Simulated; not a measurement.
# Zn2Na2Sb2, r2SCAN with spin-orbit coupling: a self-consistent calculation at fixed positions

Program: an electronic-structure code (development build), plane waves with its own PAW datasets. The cell is strained, with displaced atoms. It was generated, and needn't be a real material.

## Input

Lengths are in Å, energies in eV and positions fractional. Keys for the starting density, mixing and convergence are left out.

```yaml
crystal:
  lattice:
    - [4.636289, 0.075629, -0.065972]
    - [0.075629, 4.548963, 0.084269]
    - [-0.111291, 0.142156, 7.751931]
  atoms:
    - { symbol: Zn, position: [0.772437, 0.26595, 0.513651] }
    - { symbol: Zn, position: [0.213053, 0.790051, 0.479208] }
    - { symbol: Na, position: [0.280422, 0.197949, 0.084703] }
    - { symbol: Na, position: [0.714547, 0.776104, 0.857244] }
    - { symbol: Sb, position: [0.2338, 0.213942, 0.749068] }
    - { symbol: Sb, position: [0.721817, 0.762845, 0.277273] }
kpoints:
  mp_grid: { grid: [4, 4, 3], shift: [0.5, 0.5, 0.5] }
magnetization:
  noncollinear: true
  spin_orbit: true
scf:
  occupations: { method: fermi_dirac }
hamiltonian:
  pseudopotentials: { kind: paw_fr }
  xc: r2scan
basis:
  ecutwfc: 500
```

## Result

- Free energy: -22602.0639 eV per cell, -3767.0107 eV per atom (its zero depends on the PAW datasets)
- Energy extrapolated to zero smearing: -22602.0635 eV per cell
- Valence electrons: 72
- k-points at the start of the run: 24
- Spin: spinor wavefunctions, with every site's spin moment under 0.01 μB

Electrons near each atom are the smooth valence density's integral over a sphere (radii in Å: Zn 1.40, Na 1.40, Sb 1.40). The spheres may overlap, only waves up to 11 Å⁻¹ are summed, and the values aren't ionic charges.

| Atom | Electrons |
|---|---|
| Zn 1 | 10.95 |
| Zn 2 | 10.96 |
| Na 3 | 8.31 |
| Na 4 | 8.23 |
| Sb 5 | 13.17 |
| Sb 6 | 13.11 |

Long-wave Fourier components of the smooth valence density, as the integral over the cell of the density times exp(-iG·r), in electrons:

| h k l | d, Å | Re | Im |
|---|---|---|---|
| 0 0 1 | 7.745 | -12.3 | 2.05 |
| 1 0 0 | 4.633 | -0.28 | -0.02 |
| 0 1 0 | 4.545 | 8.79 | 0.28 |
| 1 0 -1 | 4.029 | -15.8 | -6.03 |
| 0 1 1 | 3.986 | 15.5 | -2.01 |
| 1 0 1 | 3.925 | 4.74 | -1.43 |
| 0 0 2 | 3.873 | -0.52 | 5.10 |
| 0 1 -1 | 3.857 | -12.7 | -3.82 |
| 1 1 0 | 3.300 | -14.9 | -7.67 |
| 1 -1 0 | 3.191 | 14.1 | -3.29 |
| 1 1 1 | 3.043 | -22.9 | -0.64 |
| 1 1 -1 | 3.030 | -26.9 | 3.25 |
| 1 0 -2 | 3.015 | 14.8 | -3.15 |
| 0 1 2 | 3.004 | -19.1 | -4.46 |

This state isn't known to be the ground state.
